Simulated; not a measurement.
# Rh4Ge4, PBE: a self-consistent calculation at fixed positions

Program: an electronic-structure code (development build), plane waves with its own PAW datasets. The cell is strained, with displaced atoms. It was generated, and needn't be a real material.

## Input

Lengths are in Å, energies in eV and positions fractional. Keys for the starting density, mixing and convergence are left out.

```yaml
crystal:
  lattice:
    - [6.52692, -0.030993, -0.081675]
    - [-0.027263, 5.867781, -0.025812]
    - [-0.040964, -0.014718, 3.241164]
  atoms:
    - { symbol: Rh, position: [0.208134, 0.013268, 0.266012] }
    - { symbol: Rh, position: [0.796918, 0.994216, 0.766763] }
    - { symbol: Rh, position: [0.707424, 0.492233, 0.723251] }
    - { symbol: Rh, position: [0.295, 0.514376, 0.247806] }
    - { symbol: Ge, position: [0.553326, 0.192599, 0.258994] }
    - { symbol: Ge, position: [0.427304, 0.808951, 0.738055] }
    - { symbol: Ge, position: [0.080697, 0.298378, 0.760324] }
    - { symbol: Ge, position: [0.944416, 0.686935, 0.258533] }
kpoints:
  mp_grid: { grid: [3, 3, 6], shift: [0.0, 0.5, 0.0] }
magnetization:
  spin_polarized: false
scf:
  occupations: { method: gaussian, width: 0.1295 }
hamiltonian:
  pseudopotentials: { kind: paw }
  xc: pbe
basis:
  ecutwfc: 420
```

## Result

- Free energy: -42795.4162 eV per cell, -5349.4270 eV per atom (its zero depends on the PAW datasets)
- Energy extrapolated to zero smearing: -42795.3937 eV per cell
- Valence electrons: 124
- k-points at the start of the run: 28
- Spin: not polarised

Electrons near each atom are the smooth valence density's integral over a sphere (radii in Å: Rh 1.40, Ge 1.40). The spheres may overlap, only waves up to 11 Å⁻¹ are summed, and the values aren't ionic charges.

| Atom | Electrons |
|---|---|
| Rh 1 | 16.55 |
| Rh 2 | 16.35 |
| Rh 3 | 16.37 |
| Rh 4 | 16.53 |
| Ge 5 | 13.19 |
| Ge 6 | 13.25 |
| Ge 7 | 13.27 |
| Ge 8 | 13.18 |

Long-wave Fourier components of the smooth valence density, as its integral over the cell times exp(-iG·r), in electrons:

| h k l | d, Å | Re | Im |
|---|---|---|---|
| 1 0 0 | 6.525 | -0.24 | -3.30 |
| 0 1 0 | 5.867 | 0.38 | -0.52 |
| 1 -1 0 | 4.384 | 0.50 | -1.11 |
| 1 1 0 | 4.342 | -0.39 | 0.06 |
| 2 0 0 | 3.263 | -11.9 | 0.56 |
| 0 0 1 | 3.240 | -2.93 | -0.20 |
| 0 2 0 | 2.934 | 13.0 | -3.08 |
| 1 0 -1 | 2.932 | 26.6 | -0.44 |
| 1 0 1 | 2.873 | -22.7 | 0.24 |
| 2 -1 0 | 2.863 | 27.3 | 0.56 |
| 0 1 -1 | 2.848 | 0.90 | -2.01 |
| 2 1 0 | 2.840 | -26.2 | 1.43 |
| 0 1 1 | 2.826 | 1.45 | 0.06 |
| 1 -2 0 | 2.685 | -4.49 | 3.59 |

This state isn't known to be the ground state.
